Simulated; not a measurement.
# Ag8Lu2, PBE: a self-consistent calculation at fixed positions

Program: an electronic-structure code (development build), plane waves with its own PAW datasets. The cell is strained, with displaced atoms. It was generated, and needn't be a real material.

## Input

Lengths are in Å, energies in eV and positions fractional. Keys for the starting density, mixing and convergence are left out.

```yaml
crystal:
  lattice:
    - [-3.432516, 3.428716, 6.409289]
    - [3.425733, -3.427277, 2.132033]
    - [3.424251, 3.422403, -2.137474]
  atoms:
    - { symbol: Ag, position: [0.17997, 0.001203, 0.597579] }
    - { symbol: Ag, position: [0.686398, 0.503327, 0.587516] }
    - { symbol: Ag, position: [0.09768, 0.478673, 0.793716] }
    - { symbol: Ag, position: [0.613893, 0.996924, 0.821598] }
    - { symbol: Ag, position: [0.296541, 0.507442, 0.407828] }
    - { symbol: Ag, position: [0.79506, 0.999864, 0.387292] }
    - { symbol: Ag, position: [0.409697, 1.8e-05, 0.215267] }
    - { symbol: Ag, position: [0.902685, 0.491294, 0.20468] }
    - { symbol: Lu, position: [0.001214, 0.004858, 0.005814] }
    - { symbol: Lu, position: [0.495273, 0.47875, 0.993336] }
kpoints:
  mp_grid: { grid: [3, 4, 4], shift: [0.0, 0.5, 0.5] }
magnetization:
  spin_polarized: false
scf:
  occupations: { method: fermi_dirac }
  lower_state_search: "off"
hamiltonian:
  pseudopotentials: { kind: paw }
  xc: pbe
basis:
  ecutwfc: 420
```

## Result

- Free energy: -90191.2751 eV per cell, -9019.1275 eV per atom (its zero depends on the PAW datasets)
- Energy extrapolated to zero smearing: -90191.2265 eV per cell
- Valence electrons: 202
- k-points at the start of the run: 24
- Spin: not polarised

Electrons near each atom are the smooth valence density's integral over a sphere (radii in Å: Ag 1.40, Lu 1.40). The spheres may overlap, only waves up to 11 Å⁻¹ are summed, and the values aren't ionic charges.

| Atom | Electrons |
|---|---|
| Ag 1 | 18.06 |
| Ag 2 | 18.04 |
| Ag 3 | 18.05 |
| Ag 4 | 18.06 |
| Ag 5 | 18.04 |
| Ag 6 | 18.07 |
| Ag 7 | 18.03 |
| Ag 8 | 18.06 |
| Lu 9 | 22.82 |
| Lu 10 | 22.81 |

Long-wave Fourier components of the smooth valence density, as its integral over the cell times exp(-iG·r), in electrons:

| h k l | d, Å | Re | Im |
|---|---|---|---|
| 1 0 0 | 7.249 | 1.18 | 1.53 |
| 1 0 -1 | 4.980 | -2.85 | 1.48 |
| 0 1 0 | 4.977 | 0.36 | -5.24 |
| 1 -1 0 | 4.847 | 13.0 | 4.74 |
| 0 0 1 | 4.840 | 8.96 | -2.67 |
| 0 1 -1 | 4.027 | 2.11 | -1.28 |
| 2 0 -1 | 3.627 | 5.51 | 3.05 |
| 2 0 0 | 3.625 | 12.4 | -6.04 |
| 1 1 -1 | 3.623 | 7.17 | 2.60 |
| 1 1 0 | 3.621 | 10.6 | 2.54 |
| 2 -1 0 | 3.475 | 0.17 | 1.02 |
| 1 0 1 | 3.469 | 1.20 | 2.90 |
| 1 -1 1 | 3.425 | 6.33 | 6.85 |
| 1 -1 -1 | 3.425 | 9.99 | -4.67 |

This state isn't known to be the ground state.
